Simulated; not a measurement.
# Bi2Mg2Au, a composed functional: a self-consistent calculation at fixed positions

Program: an electronic-structure code (development build), plane waves with its own PAW datasets. The cell is a known structure type with other elements put in, then strained and with its atoms displaced. It was generated, and needn't be a real material.

## Input

Lengths are in Å, energies in eV and positions fractional. Keys for the starting density, mixing and convergence are left out.

```yaml
crystal:
  lattice:
    - [2.442011, 4.10792, 0.030655]
    - [-2.091598, 3.905609, 0.058985]
    - [-0.047916, 0.087535, 7.732517]
  atoms:
    - { symbol: Bi, position: [0.362747, 0.309561, 0.259901] }
    - { symbol: Bi, position: [0.707984, 0.622143, 0.736843] }
    - { symbol: Mg, position: [0.325724, 0.308468, 0.630674] }
    - { symbol: Mg, position: [0.68787, 0.657663, 0.365203] }
    - { symbol: Au, position: [0.004479, 0.996253, 0.990841] }
kpoints:
  mp_grid: { grid: [3, 3, 1], shift: [0, 0, 0] }
magnetization:
  spin_polarized: false
scf:
  occupations: { method: fermi_dirac, width: 0.0365 }
hamiltonian:
  pseudopotentials: { kind: paw }
  xc:
    exchange: pbe
    correlation: pbe
    exx: { coeff: 0.17, omega: 0.126 }
basis:
  ecutwfc: 420
```

## Result

The hybrid ran on the mesh above. Its free energy and density were then corrected to a 5×5×3 mesh, by adding the change that a PBE run showed between the two meshes.

- Free energy: -41796.3536 eV per cell, -8359.2707 eV per atom (its zero depends on the PAW datasets)
- Valence electrons: 69
- k-points at the start of the run: 5
- Spin: not polarised

Electrons near each atom are the smooth valence density's integral over a sphere (radii in Å: Bi 1.40, Mg 1.40, Au 1.40). The spheres may overlap, only waves up to 11 Å⁻¹ are summed, and the values aren't ionic charges.

| Atom | Electrons |
|---|---|
| Bi 1 | 13.00 |
| Bi 2 | 12.99 |
| Mg 3 | 9.02 |
| Mg 4 | 9.04 |
| Au 5 | 17.58 |

Long-wave Fourier components of the smooth valence density, as its integral over the cell times exp(-iG·r), in electrons:

| h k l | d, Å | Re | Im |
|---|---|---|---|
| 0 0 1 | 7.731 | 3.18 | 0.81 |
| 1 0 0 | 4.092 | -1.68 | 2.03 |
| 1 1 0 | 3.994 | -5.17 | -0.61 |
| 0 0 2 | 3.865 | -7.24 | 1.20 |
| 0 1 0 | 3.793 | -3.81 | -2.78 |
| 1 0 -1 | 3.618 | 24.4 | -4.85 |
| 1 0 1 | 3.616 | 12.4 | 3.38 |
| 1 1 1 | 3.583 | 28.0 | 0.55 |
| 1 1 -1 | 3.515 | 12.7 | 0.21 |
| 0 1 1 | 3.436 | 13.4 | -0.42 |
| 0 1 -1 | 3.375 | 22.9 | 2.23 |
| 1 0 -2 | 2.811 | 28.5 | -3.56 |
| 1 1 2 | 2.811 | 27.4 | 2.36 |
| 1 0 2 | 2.809 | 7.67 | -0.56 |

This state isn't known to be the ground state.
